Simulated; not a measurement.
# Pr4Cl2S9Y, PBE: a self-consistent calculation at fixed positions

Program: an electronic-structure code (development build), plane waves with its own PAW datasets. The cell is a crystal's, with a point defect. It was generated, and needn't be a real material.

## Input

Lengths are in Å, energies in eV and positions fractional. Keys for the starting density, mixing and convergence are left out.

```yaml
crystal:
  lattice:
    - [7.919695, -0.145214, -0.031442]
    - [-0.208262, 11.690911, -0.0952]
    - [-0.015868, -0.033499, 4.074945]
  atoms:
    - { symbol: Pr, position: [0.434321, 0.169178, 0.504792] }
    - { symbol: Pr, position: [0.564373, 0.833639, 0.498698] }
    - { symbol: Pr, position: [0.933029, 0.332753, 0.504177] }
    - { symbol: Pr, position: [0.070734, 0.668234, 0.501675] }
    - { symbol: Cl, position: [0.002345, 0.000867, 0.999835] }
    - { symbol: Cl, position: [0.501455, 0.49832, 0.0056] }
    - { symbol: S, position: [0.818476, 0.073095, 0.496529] }
    - { symbol: S, position: [0.184512, 0.921523, 0.494847] }
    - { symbol: S, position: [0.309244, 0.420493, 0.500339] }
    - { symbol: S, position: [0.682429, 0.57312, 0.498693] }
    - { symbol: "Y", position: [0.152571, 0.203019, 0.998681] }
    - { symbol: S, position: [0.848267, 0.798868, 0.995818] }
    - { symbol: S, position: [0.646792, 0.291389, 0.002295] }
    - { symbol: S, position: [0.344507, 0.7041, 0.006463] }
    - { symbol: S, position: [0.496892, 0.997308, 0.006819] }
    - { symbol: S, position: [0.000773, 0.499878, 0.002473] }
kpoints:
  mp_grid: { grid: [3, 2, 5], shift: [0.5, 0.0, 0.5] }
magnetization:
  spin_polarized: false
scf:
  occupations: { method: fermi_dirac }
  lower_state_search: "off"
hamiltonian:
  pseudopotentials: { kind: paw }
  xc: pbe
basis:
  ecutwfc: 420
```

## Result

- Free energy: -41873.9396 eV per cell, -2617.1212 eV per atom (its zero depends on the PAW datasets)
- Energy extrapolated to zero smearing: -41873.0529 eV per cell
- Valence electrons: 131
- k-points at the start of the run: 16
- Spin: not polarised

Electrons near each atom are the smooth valence density's integral over a sphere (radii in Å: Pr 1.40, Cl 1.28, S 1.32, Y 1.40). The spheres may overlap, only waves up to 11 Å⁻¹ are summed, and the values aren't ionic charges.

| Atom | Electrons |
|---|---|
| Pr 1 | 10.44 |
| Pr 2 | 10.27 |
| Pr 3 | 10.42 |
| Pr 4 | 10.27 |
| Cl 5 | 6.16 |
| Cl 6 | 6.03 |
| S 7 | 5.02 |
| S 8 | 5.03 |
| S 9 | 5.07 |
| S 10 | 4.98 |
| Y 11 | 9.01 |
| S 12 | 5.17 |
| S 13 | 5.17 |
| S 14 | 5.18 |
| S 15 | 5.26 |
| S 16 | 5.29 |

Long-wave Fourier components of the smooth valence density, as its integral over the cell times exp(-iG·r), in electrons:

| h k l | d, Å | Re | Im |
|---|---|---|---|
| 0 1 0 | 11.684 | 1.64 | -4.57 |
| 1 0 0 | 7.916 | 2.37 | -4.26 |
| 1 -1 0 | 6.667 | -3.22 | 1.19 |
| 1 1 0 | 6.446 | -8.58 | -2.79 |
| 0 2 0 | 5.842 | -7.42 | -1.32 |
| 1 -2 0 | 4.784 | 7.40 | 4.09 |
| 1 2 0 | 4.621 | -9.63 | 1.68 |
| 0 0 1 | 4.074 | -10.8 | -0.20 |
| 2 0 0 | 3.958 | 20.9 | -3.33 |
| 0 3 0 | 3.895 | -2.72 | 2.41 |
| 0 1 -1 | 3.867 | 0.60 | -2.64 |
| 0 1 1 | 3.828 | 1.50 | -2.72 |
| 2 -1 0 | 3.791 | -7.89 | -0.69 |
| 2 1 0 | 3.708 | 7.84 | 0.20 |

This state isn't known to be the ground state.
